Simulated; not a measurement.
# Ti2C2O6, PBE: a self-consistent calculation at fixed positions

Program: an electronic-structure code (development build), plane waves with its own PAW datasets. The cell is a known structure type with other elements put in, then strained and with its atoms displaced. It was generated, and needn't be a real material.

## Input

Lengths are in Å, energies in eV and positions fractional. Keys for the starting density, mixing and convergence are left out.

```yaml
crystal:
  lattice:
    - [2.290464, 4.127566, -0.0152]
    - [-2.343978, 4.158462, 0.051114]
    - [-2.398168, 1.418971, 5.027015]
  atoms:
    - { symbol: Ti, position: [0.994566, 0.004553, 0.996788] }
    - { symbol: Ti, position: [0.496374, 0.998093, 0.503648] }
    - { symbol: C, position: [0.25074, 0.499169, 0.748391] }
    - { symbol: C, position: [0.756926, 0.497205, 0.248679] }
    - { symbol: O, position: [0.521022, 0.2286, 0.750137] }
    - { symbol: O, position: [0.245161, 0.784766, 0.743879] }
    - { symbol: O, position: [0.974592, 0.49807, 0.747099] }
    - { symbol: O, position: [0.472745, 0.78265, 0.246181] }
    - { symbol: O, position: [0.751446, 0.220911, 0.250229] }
    - { symbol: O, position: [0.022541, 0.504728, 0.253611] }
kpoints:
  mp_grid: { grid: [5, 5, 4], shift: [0.0, 0.5, 0.5] }
magnetization:
  spin_polarized: false
scf:
  occupations: { method: fermi_dirac }
  lower_state_search: "off"
hamiltonian:
  pseudopotentials: { kind: paw }
  xc: pbe
basis:
  ecutwfc: 420
```

## Result

- Free energy: -8906.5125 eV per cell, -890.6513 eV per atom (its zero depends on the PAW datasets)
- Energy extrapolated to zero smearing: -8906.3314 eV per cell
- Valence electrons: 68
- k-points at the start of the run: 50
- Spin: not polarised

Electrons near each atom are the smooth valence density's integral over a sphere (radii in Å: Ti 1.40, C 1.06, O 0.95). The spheres may overlap, only waves up to 11 Å⁻¹ are summed, and the values aren't ionic charges.

| Atom | Electrons |
|---|---|
| Ti 1 | 11.15 |
| Ti 2 | 11.16 |
| C 3 | 5.90 |
| C 4 | 5.80 |
| O 5 | 6.06 |
| O 6 | 5.94 |
| O 7 | 5.99 |
| O 8 | 5.96 |
| O 9 | 5.94 |
| O 10 | 6.03 |

Long-wave Fourier components of the smooth valence density, as its integral over the cell times exp(-iG·r), in electrons:

| h k l | d, Å | Re | Im |
|---|---|---|---|
| 0 0 1 | 4.986 | -0.31 | 0.41 |
| 1 1 0 | 3.984 | -0.25 | -0.34 |
| 0 1 1 | 3.953 | 0.43 | -0.24 |
| 1 0 0 | 3.864 | 0.28 | -0.01 |
| 1 1 1 | 3.637 | 5.33 | 0.38 |
| 1 0 -1 | 3.573 | 4.50 | 0.74 |
| 0 1 0 | 3.529 | 5.43 | -0.19 |
| 0 1 2 | 2.794 | 23.4 | -0.17 |
| 1 1 -1 | 2.764 | 22.8 | 0.03 |
| 1 0 1 | 2.711 | 22.6 | 0.50 |
| 0 0 2 | 2.493 | -13.8 | -0.53 |
| 1 1 2 | 2.435 | -0.09 | 0.08 |
| 1 0 -2 | 2.425 | 0.10 | -0.59 |
| 1 2 1 | 2.386 | 5.11 | 0.27 |

This state isn't known to be the ground state.
